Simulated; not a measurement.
# Fe2Sb2Sr, PBE with spin-orbit coupling: a self-consistent calculation at fixed positions

Program: an electronic-structure code (development build), plane waves with its own PAW datasets. The cell is a known structure type with other elements put in, then strained and with its atoms displaced. It was generated, and needn't be a real material.

## Input

Lengths are in Å, energies in eV and positions fractional. Keys for the starting density, mixing and convergence are left out.

```yaml
crystal:
  lattice:
    - [4.622071, 0.046901, 0.04975]
    - [-2.270418, 3.889973, -0.102266]
    - [0.082881, -0.148876, 7.647584]
  atoms:
    - { symbol: Fe, position: [0.375874, 0.705652, 0.667252] }
    - { symbol: Fe, position: [0.724103, 0.290098, 0.332243] }
    - { symbol: Sb, position: [0.3001, 0.712534, 0.21485] }
    - { symbol: Sb, position: [0.699332, 0.32367, 0.736003] }
    - { symbol: Sr, position: [8.8e-05, 0.028708, 0.02335] }
kpoints:
  mp_grid: { grid: [5, 5, 3], shift: [0.5, 0.5, 0.5] }
magnetization:
  noncollinear: true
  spin_orbit: true
scf:
  occupations: { method: fermi_dirac, width: 0.044 }
hamiltonian:
  pseudopotentials: { kind: paw_fr }
  xc: pbe
basis:
  ecutwfc: 420
```

## Result

- Free energy: -25476.4372 eV per cell, -5095.2874 eV per atom (its zero depends on the PAW datasets)
- Energy extrapolated to zero smearing: -25476.4025 eV per cell
- Valence electrons: 72
- k-points at the start of the run: 38
- Spin: spinor wavefunctions, with every site's spin moment under 0.01 μB

Electrons near each atom are the smooth valence density's integral over a sphere (radii in Å: Fe 1.40, Sb 1.40, Sr 1.40). The spheres may overlap, only waves up to 11 Å⁻¹ are summed, and the values aren't ionic charges.

| Atom | Electrons |
|---|---|
| Fe 1 | 15.23 |
| Fe 2 | 15.30 |
| Sb 3 | 13.28 |
| Sb 4 | 13.15 |
| Sr 5 | 8.15 |

Long-wave Fourier components of the smooth valence density, as its integral over the cell times exp(-iG·r), in electrons:

| h k l | d, Å | Re | Im |
|---|---|---|---|
| 0 0 1 | 7.642 | -4.68 | -1.02 |
| 1 0 0 | 4.016 | -12.0 | 3.69 |
| 1 -1 0 | 3.942 | -29.0 | 5.33 |
| 0 1 0 | 3.910 | -8.06 | -0.32 |
| 0 0 2 | 3.821 | -27.5 | -8.14 |
| 1 -1 1 | 3.560 | 11.2 | 5.05 |
| 1 0 -1 | 3.556 | 11.0 | 2.19 |
| 1 0 1 | 3.553 | 9.76 | -11.5 |
| 0 1 -1 | 3.538 | 10.9 | 5.21 |
| 1 -1 -1 | 3.449 | 13.9 | -5.29 |
| 0 1 1 | 3.427 | 5.50 | -1.21 |
| 1 -1 2 | 2.798 | 37.2 | -1.25 |
| 0 1 -2 | 2.789 | -7.70 | -1.12 |
| 1 0 -2 | 2.769 | 31.5 | -7.79 |

A later search on this cell and these settings reached a state 345 meV per atom lower, so the state above isn't the ground state.
